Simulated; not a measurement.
# MnCo2S2Sn2, PBE: a self-consistent calculation at fixed positions

Program: an electronic-structure code (development build), plane waves with its own PAW datasets. The cell is a crystal's, with a point defect. It was generated, and needn't be a real material.

## Input

Lengths are in Å, energies in eV and positions fractional. Keys for the starting density, mixing and convergence are left out.

```yaml
crystal:
  lattice:
    - [2.785339, 4.570495, 0.080336]
    - [-2.609112, 4.468751, 0.050474]
    - [-0.034352, -2.951393, 4.312586]
  atoms:
    - { symbol: Mn, position: [0.002404, 0.982507, 0.52146] }
    - { symbol: Co, position: [0.509741, 0.962717, 0.474987] }
    - { symbol: Co, position: [0.038873, 0.53966, 0.558275] }
    - { symbol: S, position: [0.294589, 0.269595, 0.838945] }
    - { symbol: S, position: [0.714625, 0.714921, 0.154117] }
    - { symbol: Sn, position: [0.479265, 0.485134, 0.498056] }
    - { symbol: Sn, position: [0.977896, 0.982238, 0.981988] }
kpoints:
  mp_grid: { grid: [4, 4, 4], shift: [0.0, 0.0, 0.5] }
magnetization:
  spin_polarized: false
scf:
  occupations: { method: fermi_dirac }
  lower_state_search: "off"
hamiltonian:
  pseudopotentials: { kind: paw }
  xc: pbe
basis:
  ecutwfc: 420
```

## Result

- Free energy: -28004.3800 eV per cell, -4000.6257 eV per atom (its zero depends on the PAW datasets)
- Energy extrapolated to zero smearing: -28004.2726 eV per cell
- Valence electrons: 89
- k-points at the start of the run: 32
- Spin: not polarised

Electrons near each atom are the smooth valence density's integral over a sphere (radii in Å: Mn 1.40, Co 1.39, S 1.32, Sn 1.40). The spheres may overlap, only waves up to 11 Å⁻¹ are summed, and the values aren't ionic charges.

| Atom | Electrons |
|---|---|
| Mn 1 | 15.29 |
| Co 2 | 17.43 |
| Co 3 | 17.56 |
| S 4 | 5.73 |
| S 5 | 5.77 |
| Sn 6 | 12.42 |
| Sn 7 | 12.43 |

Long-wave Fourier components of the smooth valence density, as its integral over the cell times exp(-iG·r), in electrons:

| h k l | d, Å | Re | Im |
|---|---|---|---|
| 1 0 0 | 4.464 | 10.1 | -2.72 |
| 0 0 1 | 4.355 | -36.1 | 5.81 |
| 0 1 0 | 4.307 | 11.0 | 8.49 |
| 1 1 -1 | 4.231 | 15.7 | -5.21 |
| 1 0 -1 | 3.777 | 0.60 | -4.49 |
| 1 1 0 | 3.765 | -1.92 | 9.75 |
| 0 1 -1 | 3.726 | 1.27 | -1.72 |
| 1 0 1 | 2.714 | 9.89 | 12.4 |
| 1 -1 0 | 2.696 | 5.19 | 2.37 |
| 2 1 -1 | 2.672 | 7.73 | -1.57 |
| 0 1 1 | 2.661 | 6.40 | -8.57 |
| 1 1 -2 | 2.611 | 2.93 | 3.80 |
| 1 2 -1 | 2.587 | 8.99 | 8.06 |
| 2 1 0 | 2.309 | 13.1 | 9.32 |

This state isn't known to be the ground state.
